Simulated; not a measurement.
# NCH5, r2SCAN: a self-consistent calculation at fixed positions

Program: an electronic-structure code (development build), plane waves with its own PAW datasets. The system is an isolated atom, molecule or cluster in a periodic box.

## Input

Lengths are in Å, energies in eV and positions fractional. Keys for the starting density, mixing and convergence are left out.

```yaml
crystal:
  lattice:
    - [14.043549, 0.0, 0.0]
    - [0.0, 13.705671, 0.0]
    - [0.0, 0.0, 14.400946]
  atoms:
    - { symbol: "N", position: [0.562838827, 0.507142117, 0.457056259] }
    - { symbol: C, position: [0.478033359, 0.498093106, 0.529637099] }
    - { symbol: H, position: [0.532892835, 0.509399624, 0.402507307] }
    - { symbol: H, position: [0.587249191, 0.577073893, 0.470318281] }
    - { symbol: H, position: [0.412750809, 0.53454551, 0.503680486] }
    - { symbol: H, position: [0.463035392, 0.422926107, 0.540727167] }
    - { symbol: H, position: [0.499744615, 0.531964844, 0.597492693] }
kpoints:
  mp_grid: { grid: [1, 1, 1], shift: [0.0, 0.0, 0.0] }
magnetization:
  spin_polarized: false
scf:
  occupations: { method: fermi_dirac, width: 0.011 }
  lower_state_search: "off"
hamiltonian:
  pseudopotentials: { kind: paw }
  xc: r2scan
basis:
  ecutwfc: 500
```

## Result

- Free energy: -716.5939 eV per cell, -102.3706 eV per atom (its zero depends on the PAW datasets)
- Energy extrapolated to zero smearing: -716.5939 eV per cell
- Valence electrons: 14
- k-points at the start of the run: 1
- Spin: not polarised

Electrons near each atom are the smooth valence density's integral over a sphere (radii in Å: N 1.02, C 1.06, H 0.66). The spheres may overlap, only waves up to 11 Å⁻¹ are summed, and the values aren't ionic charges.

| Atom | Electrons |
|---|---|
| N 1 | 5.45 |
| C 2 | 4.48 |
| H 3 | 1.25 |
| H 4 | 0.94 |
| H 5 | 0.87 |
| H 6 | 0.92 |
| H 7 | 0.84 |

Long-wave Fourier components of the smooth valence density, as its integral over the cell times exp(-iG·r), in electrons:

| h k l | d, Å | Re | Im |
|---|---|---|---|
| 0 0 1 | 14.401 | -13.1 | -0.50 |
| 1 0 0 | 14.043 | -12.9 | 1.42 |
| 0 1 0 | 13.706 | -13.4 | 0.54 |
| 1 0 1 | 10.054 | 13.0 | -0.94 |
| 1 0 -1 | 10.054 | 11.2 | -1.66 |
| 0 1 1 | 9.928 | 12.7 | 0.02 |
| 0 1 -1 | 9.928 | 12.4 | -0.99 |
| 1 1 0 | 9.809 | 12.2 | -1.83 |
| 1 -1 0 | 9.809 | 12.7 | -0.93 |
| 1 1 1 | 8.107 | -12.4 | 1.32 |
| 1 1 -1 | 8.107 | -10.4 | 2.00 |
| 1 -1 1 | 8.107 | -12.6 | 0.44 |
| 1 -1 -1 | 8.107 | -11.1 | 1.27 |
| 0 0 2 | 7.200 | 10.7 | 0.93 |

This state isn't known to be the ground state.
